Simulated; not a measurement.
# ReSi3La, PBEsol: a self-consistent calculation at fixed positions

Program: an electronic-structure code (development build), plane waves with its own PAW datasets. The cell is a known structure type with other elements put in, at an estimated volume. It was generated, and needn't be a real material.

## Input

Lengths are in Å, energies in eV and positions fractional. Keys for the starting density, mixing and convergence are left out.

```yaml
crystal:
  lattice:
    - [0.0, 4.337268, 0.0]
    - [4.337268, 0.0, 0.0]
    - [2.168634, 2.168634, -4.98249]
  atoms:
    - { symbol: Re, position: [0.0, 0.0, 0.0] }
    - { symbol: Si, position: [0.7599, 0.7599, 0.4802] }
    - { symbol: Si, position: [0.6088, 0.1088, 0.7824] }
    - { symbol: Si, position: [0.1088, 0.6088, 0.7824] }
    - { symbol: La, position: [0.3455, 0.3455, 0.309] }
kpoints:
  mp_grid: { grid: [5, 5, 4], shift: [0.0, 0.0, 0.0] }
magnetization:
  spin_polarized: false
scf:
  occupations: { method: fermi_dirac }
  lower_state_search: "off"
hamiltonian:
  pseudopotentials: { kind: paw }
  xc: pbesol
basis:
  ecutwfc: 420
```

## Result

- Free energy: -18765.5211 eV per cell, -3753.1042 eV per atom (its zero depends on the PAW datasets)
- Energy extrapolated to zero smearing: -18765.4913 eV per cell
- Valence electrons: 38
- k-points at the start of the run: 33
- Spin: not polarised

Electrons near each atom are the smooth valence density's integral over a sphere (radii in Å: Re 1.40, Si 1.40, La 1.40). The spheres may overlap, only waves up to 11 Å⁻¹ are summed, and the values aren't ionic charges.

| Atom | Electrons |
|---|---|
| Re 1 | 13.99 |
| Si 2 | 3.53 |
| Si 3 | 3.57 |
| Si 4 | 3.57 |
| La 5 | 8.24 |

Long-wave Fourier components of the smooth valence density, as its integral over the cell times exp(-iG·r), in electrons:

| h k l | d, Å | Re | Im |
|---|---|---|---|
| 0 0 1 | 4.982 | 7.82 | -2.23 |
| 0 1 0 | 3.977 | 7.40 | -2.98 |
| 0 1 1 | 3.977 | 7.40 | 2.98 |
| 1 0 0 | 3.977 | 7.40 | -2.98 |
| 1 0 1 | 3.977 | 7.40 | 2.98 |
| 1 1 1 | 3.067 | 11.4 | 0.00 |
| 1 -1 0 | 3.067 | 11.4 | 0.00 |
| 0 1 2 | 2.637 | 9.91 | 1.43 |
| 0 1 -1 | 2.637 | 9.90 | -1.43 |
| 1 0 2 | 2.637 | 9.91 | 1.43 |
| 1 0 -1 | 2.637 | 9.90 | -1.43 |
| 1 1 0 | 2.612 | 4.93 | 4.16 |
| 1 1 2 | 2.612 | 4.94 | -4.16 |
| 1 -1 1 | 2.612 | 4.94 | -4.16 |

This state isn't known to be the ground state.
